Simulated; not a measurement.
# TaTi, r2SCAN: a self-consistent calculation at fixed positions

Program: an electronic-structure code (development build), plane waves with its own PAW datasets. The system is an isolated atom, molecule or cluster in a periodic box.

## Input

Lengths are in Å, energies in eV and positions fractional. Keys for the starting density, mixing and convergence are left out.

```yaml
crystal:
  lattice:
    - [9.518008, 0.0, 0.0]
    - [0.0, 10.822399, 0.0]
    - [0.0, 0.0, 9.38667]
  atoms:
    - { symbol: Ta, position: [0.614650971, 0.338991034, 0.61444111], spin: 3.0 }
    - { symbol: Ti, position: [0.385349029, 0.661008966, 0.38555889], spin: -2.0 }
kpoints:
  mp_grid: { grid: [1, 1, 1], shift: [0.0, 0.0, 0.0] }
magnetization:
  spin_polarized: true
scf:
  occupations: { method: fermi_dirac }
hamiltonian:
  pseudopotentials: { kind: paw }
  xc: r2scan
basis:
  ecutwfc: 500
```

## Result

- Free energy: -12436.3187 eV per cell, -6218.1594 eV per atom (its zero depends on the PAW datasets)
- Energy extrapolated to zero smearing: -12436.2603 eV per cell
- Valence electrons: 25
- k-points at the start of the run: 1
- Spin: collinear
- Total spin moment of the cell: about -0.7 μB

Electrons near each atom are the smooth valence density's integral over a sphere (radii in Å: Ta 1.40, Ti 1.40). The spheres may overlap, only waves up to 11 Å⁻¹ are summed, and the values aren't ionic charges. The spin moments are the program's own, from other spheres that don't overlap.

| Atom | Electrons | Spin moment, μB |
|---|---|---|
| Ta 1 | 10.77 | 3.02 |
| Ti 2 | 10.56 | -3.34 |

Long-wave Fourier components of the smooth valence density, as its integral over the cell times exp(-iG·r), in electrons:

| h k l | d, Å | Re | Im |
|---|---|---|---|
| 0 1 0 | 10.822 | -12.5 | -0.78 |
| 1 0 0 | 9.518 | -17.4 | 0.55 |
| 0 0 1 | 9.387 | -17.4 | 0.54 |
| 1 1 0 | 7.147 | 21.0 | 0.16 |
| 1 -1 0 | 7.147 | -3.48 | -0.59 |
| 0 1 1 | 7.091 | 21.0 | 0.16 |
| 0 1 -1 | 7.091 | -3.44 | 0.58 |
| 1 0 1 | 6.683 | 2.86 | -0.49 |
| 1 0 -1 | 6.683 | 21.5 | 0.00 |
| 1 1 1 | 5.686 | -18.6 | 0.11 |
| 1 1 -1 | 5.686 | -10.9 | -0.23 |
| 1 -1 1 | 5.686 | 15.7 | 0.24 |
| 1 -1 -1 | 5.686 | -10.9 | 0.22 |
| 0 2 0 | 5.411 | -8.76 | 0.22 |

A later search on this cell and these settings reached a state 42 meV per atom lower, so the state above isn't the ground state.
